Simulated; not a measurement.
# O10V4Li2, a composed functional: a self-consistent calculation at fixed positions

Program: an electronic-structure code (development build), plane waves with its own PAW datasets. The cell matches entry 1529744 of the Crystallography Open Database, at 1.000 times its volume per atom.

## Input

Lengths are in Å, energies in eV and positions fractional. Keys for the starting density, mixing and convergence are left out.

```yaml
crystal:
  lattice:
    - [-11.2423, 0.0, 0.0]
    - [0.0, -4.9527, 1.8009]
    - [0.0, 4.9527, 1.8009]
  atoms:
    - { symbol: O, position: [0.8731, 0.9536, 0.0464] }
    - { symbol: O, position: [0.1269, 0.0464, 0.9536] }
    - { symbol: O, position: [0.3731, 0.0464, 0.9536] }
    - { symbol: O, position: [0.6269, 0.9536, 0.0464] }
    - { symbol: V, position: [0.599, 0.794, 0.206] }
    - { symbol: V, position: [0.401, 0.206, 0.794] }
    - { symbol: V, position: [0.099, 0.206, 0.794] }
    - { symbol: V, position: [0.901, 0.794, 0.206] }
    - { symbol: O, position: [0.9271, 0.2374, 0.7626] }
    - { symbol: O, position: [0.0729, 0.7626, 0.2374] }
    - { symbol: O, position: [0.4271, 0.7626, 0.2374] }
    - { symbol: O, position: [0.5729, 0.2374, 0.7626] }
    - { symbol: Li, position: [0.25, 0.891, 0.109] }
    - { symbol: Li, position: [0.75, 0.109, 0.891] }
    - { symbol: O, position: [0.75, 0.7145, 0.2855] }
    - { symbol: O, position: [0.25, 0.2855, 0.7145] }
kpoints:
  mp_grid: { grid: [2, 5, 5], shift: [0.0, 0.0, 0.0] }
magnetization:
  spin_polarized: false
scf:
  occupations: { method: fermi_dirac }
  lower_state_search: "off"
hamiltonian:
  pseudopotentials: { kind: paw }
  xc: { exchange: { pbe: 0.67, slater: 0.33 }, correlation: lda }
basis:
  ecutwfc: 420
```

## Result

- Free energy: -17757.4493 eV per cell, -1109.8406 eV per atom (its zero depends on the PAW datasets)
- Energy extrapolated to zero smearing: -17757.3736 eV per cell
- Valence electrons: 118
- k-points at the start of the run: 18
- Spin: not polarised

Electrons near each atom are the smooth valence density's integral over a sphere (radii in Å: O 0.95, V 1.40, Li 1.40). The spheres may overlap, only waves up to 11 Å⁻¹ are summed, and the values aren't ionic charges.

| Atom | Electrons |
|---|---|
| O 1 | 5.71 |
| O 2 | 5.71 |
| O 3 | 5.71 |
| O 4 | 5.71 |
| V 5 | 14.08 |
| V 6 | 14.08 |
| V 7 | 14.08 |
| V 8 | 14.08 |
| O 9 | 5.79 |
| O 10 | 5.79 |
| O 11 | 5.79 |
| O 12 | 5.79 |
| Li 13 | 3.10 |
| Li 14 | 3.10 |
| O 15 | 5.74 |
| O 16 | 5.74 |

Long-wave Fourier components of the smooth valence density, as its integral over the cell times exp(-iG·r), in electrons:

| h k l | d, Å | Re | Im |
|---|---|---|---|
| 2 0 0 | 5.621 | 11.1 | 0.00 |
| 0 1 -1 | 4.953 | -48.1 | 0.00 |
| 1 1 -1 | 4.532 | -10.5 | 0.00 |
| 1 -1 1 | 4.532 | 10.5 | 0.00 |
| 2 1 -1 | 3.716 | -14.3 | 0.00 |
| 2 -1 1 | 3.716 | -14.3 | 0.00 |
| 0 0 1 | 3.385 | 30.5 | 0.00 |
| 0 1 0 | 3.385 | 30.5 | 0.00 |
| 1 0 1 | 3.241 | 21.6 | 0.00 |
| 1 0 -1 | 3.241 | -21.6 | 0.00 |
| 1 1 0 | 3.241 | -21.6 | 0.00 |
| 1 -1 0 | 3.241 | 21.6 | 0.00 |
| 3 1 -1 | 2.988 | -28.0 | 0.00 |
| 3 -1 1 | 2.988 | 28.0 | 0.00 |

This state isn't known to be the ground state.
